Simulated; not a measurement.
# SrO, PBE: a self-consistent calculation at fixed positions

Program: an electronic-structure code (development build), plane waves with its own PAW datasets. The cell is a known structure type with other elements put in, then strained and with its atoms displaced. It was generated, and needn't be a real material.

## Input

Lengths are in Å, energies in eV and positions fractional. Keys for the starting density, mixing and convergence are left out.

```yaml
crystal:
  lattice:
    - [0.022561, 2.663737, 2.693931]
    - [2.781591, -0.036929, 2.753421]
    - [2.656631, 2.598267, 0.088031]
  atoms:
    - { symbol: Sr, position: [0.974249, 0.022525, 0.99706] }
    - { symbol: O, position: [0.496044, 0.495196, 0.501982] }
kpoints:
  mp_grid: { grid: [6, 6, 6], shift: [0.5, 0.5, 0.5] }
magnetization:
  spin_polarized: false
scf:
  occupations: { method: fermi_dirac }
  lower_state_search: "off"
hamiltonian:
  pseudopotentials: { kind: paw }
  xc: pbe
basis:
  ecutwfc: 420
```

## Result

- Free energy: -4114.5232 eV per cell, -2057.2616 eV per atom (its zero depends on the PAW datasets)
- Energy extrapolated to zero smearing: -4114.5232 eV per cell
- Valence electrons: 16
- k-points at the start of the run: 108
- Spin: not polarised

Electrons near each atom are the smooth valence density's integral over a sphere (radii in Å: Sr 1.40, O 0.95). The spheres may overlap, only waves up to 11 Å⁻¹ are summed, and the values aren't ionic charges.

| Atom | Electrons |
|---|---|
| Sr 1 | 8.06 |
| O 2 | 5.57 |

Long-wave Fourier components of the smooth valence density, as its integral over the cell times exp(-iG·r), in electrons:

| h k l | d, Å | Re | Im |
|---|---|---|---|
| 0 1 0 | 3.176 | 0.14 | -0.85 |
| 1 1 1 | 3.119 | 0.15 | -0.01 |
| 1 0 0 | 3.086 | 0.07 | 0.66 |
| 0 0 1 | 2.986 | 0.08 | 0.14 |
| 0 1 1 | 2.703 | 8.34 | -0.42 |
| 1 1 0 | 2.676 | 8.26 | 0.32 |
| 1 0 1 | 2.648 | 8.10 | 0.76 |
| 1 2 1 | 1.957 | 5.01 | -0.01 |
| 1 -1 0 | 1.929 | 4.79 | 0.60 |
| 2 1 1 | 1.894 | 4.64 | 0.57 |
| 0 1 -1 | 1.871 | 4.54 | -0.19 |
| 1 1 2 | 1.856 | 4.48 | 0.18 |
| 1 0 -1 | 1.852 | 4.44 | 0.36 |
| 0 2 1 | 1.667 | -0.88 | -0.44 |

This state isn't known to be the ground state.
